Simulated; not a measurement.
# I2Si2, Hartree-Fock: a self-consistent calculation at fixed positions

Program: an electronic-structure code (development build), plane waves with its own PAW datasets. The cell is a known structure type with other elements put in, at an estimated volume. It was generated, and needn't be a real material.

## Input

Lengths are in Å, energies in eV and positions fractional. Keys for the starting density, mixing and convergence are left out.

```yaml
crystal:
  lattice:
    - [3.65155, 0.0, 0.0]
    - [-1.825775, 3.162338, 0.0]
    - [0.0, 0.0, 9.02572]
  atoms:
    - { symbol: I, position: [0.3333, 0.6667, 0.25] }
    - { symbol: I, position: [0.6666, 0.3333, 0.75] }
    - { symbol: Si, position: [0.0, 0.0, 0.0] }
    - { symbol: Si, position: [0.0, 0.0, 0.5] }
kpoints:
  mp_grid: { grid: [4, 4, 1], shift: [0, 0, 0] }
magnetization:
  spin_polarized: false
scf:
  occupations: { method: fermi_dirac }
hamiltonian:
  pseudopotentials: { kind: paw }
  xc: hf
basis:
  ecutwfc: 420
```

## Result

The hybrid ran on the mesh above. Its free energy and density were then corrected to a 6×6×2 mesh, by adding the change that a PBE run showed between the two meshes.

- Free energy: -16141.2054 eV per cell, -4035.3013 eV per atom (its zero depends on the PAW datasets)
- Valence electrons: 42
- k-points at the start of the run: 7
- Spin: not polarised

Electrons near each atom are the smooth valence density's integral over a sphere (radii in Å: I 1.40, Si 1.40). The spheres may overlap, only waves up to 11 Å⁻¹ are summed, and the values aren't ionic charges.

| Atom | Electrons |
|---|---|
| I 1 | 15.13 |
| I 2 | 15.13 |
| Si 3 | 2.62 |
| Si 4 | 2.62 |

Long-wave Fourier components of the smooth valence density, as its integral over the cell times exp(-iG·r), in electrons:

| h k l | d, Å | Re | Im |
|---|---|---|---|
| 0 0 2 | 4.513 | -22.2 | 0.00 |
| 0 1 0 | 3.162 | -8.35 | 0.00 |
| 1 0 0 | 3.162 | -8.44 | 0.00 |
| 1 -1 0 | 3.162 | -8.44 | 0.00 |
| 0 1 1 | 2.985 | 17.4 | 0.00 |
| 0 1 -1 | 2.985 | -17.4 | 0.00 |
| 1 0 1 | 2.985 | -17.4 | -0.01 |
| 1 0 -1 | 2.985 | 17.4 | 0.01 |
| 1 -1 1 | 2.985 | 17.4 | 0.01 |
| 1 -1 -1 | 2.985 | -17.4 | -0.01 |
| 0 1 2 | 2.590 | 9.78 | 0.00 |
| 0 1 -2 | 2.590 | 9.78 | 0.00 |
| 1 0 2 | 2.590 | 9.75 | 0.00 |
| 1 0 -2 | 2.590 | 9.75 | 0.00 |

This state isn't known to be the ground state.
